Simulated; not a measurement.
# La2O2Te, r2SCANh: a self-consistent calculation at fixed positions

Program: an electronic-structure code (development build), plane waves with its own PAW datasets. The cell is strained, with displaced atoms. It was generated, and needn't be a real material.

## Input

Lengths are in Å, energies in eV and positions fractional. Keys for the starting density, mixing and convergence are left out.

```yaml
crystal:
  lattice:
    - [-0.026283, 4.065187, -0.075488]
    - [4.08959, -0.026283, -0.071691]
    - [2.145648, 2.139484, -6.4802]
  atoms:
    - { symbol: La, position: [0.284859, 0.377354, 0.309019] }
    - { symbol: La, position: [0.653598, 0.649034, 0.684884] }
    - { symbol: O, position: [0.749893, 0.21586, 0.508148] }
    - { symbol: O, position: [0.180333, 0.732399, 0.5047] }
    - { symbol: Te, position: [0.991983, 0.038481, 0.970557] }
kpoints:
  mp_grid: { grid: [3, 3, 2], shift: [0, 0, 0] }
magnetization:
  spin_polarized: false
scf:
  occupations: { method: fermi_dirac }
hamiltonian:
  pseudopotentials: { kind: paw }
  xc: r2scanh
basis:
  ecutwfc: 500
```

## Result

The hybrid ran on the mesh above. Its free energy and density were then corrected to a 5×5×3 mesh, by adding the change that an r2SCAN run showed between the two meshes.

- Free energy: -20671.3836 eV per cell, -4134.2767 eV per atom (its zero depends on the PAW datasets)
- Valence electrons: 50
- k-points at the start of the run: 10
- Spin: not polarised

Electrons near each atom are the smooth valence density's integral over a sphere (radii in Å: La 1.40, O 0.95, Te 1.40). The spheres may overlap, only waves up to 11 Å⁻¹ are summed, and the values aren't ionic charges.

| Atom | Electrons |
|---|---|
| La 1 | 8.29 |
| La 2 | 8.42 |
| O 3 | 5.81 |
| O 4 | 5.82 |
| Te 5 | 14.28 |

Long-wave Fourier components of the smooth valence density, as the integral over the cell of the density times exp(-iG·r), in electrons:

| h k l | d, Å | Re | Im |
|---|---|---|---|
| 0 0 1 | 6.400 | -4.05 | 2.99 |
| 0 1 1 | 3.935 | 6.00 | -0.43 |
| 1 0 1 | 3.915 | 1.07 | 0.54 |
| 0 1 0 | 3.854 | 4.24 | -2.02 |
| 1 0 0 | 3.831 | 9.17 | 0.24 |
| 0 0 2 | 3.200 | 12.5 | 2.58 |
| 0 1 2 | 3.006 | 17.8 | 0.86 |
| 1 0 2 | 2.999 | 18.2 | 5.87 |
| 1 -1 0 | 2.902 | 7.04 | 4.11 |
| 0 1 -1 | 2.900 | 15.0 | -4.59 |
| 1 0 -1 | 2.889 | 14.7 | -0.37 |
| 1 1 1 | 2.862 | 8.06 | -2.04 |
| 1 1 2 | 2.664 | 14.0 | 3.64 |
| 1 -1 1 | 2.644 | 14.9 | 3.78 |

This state isn't known to be the ground state.
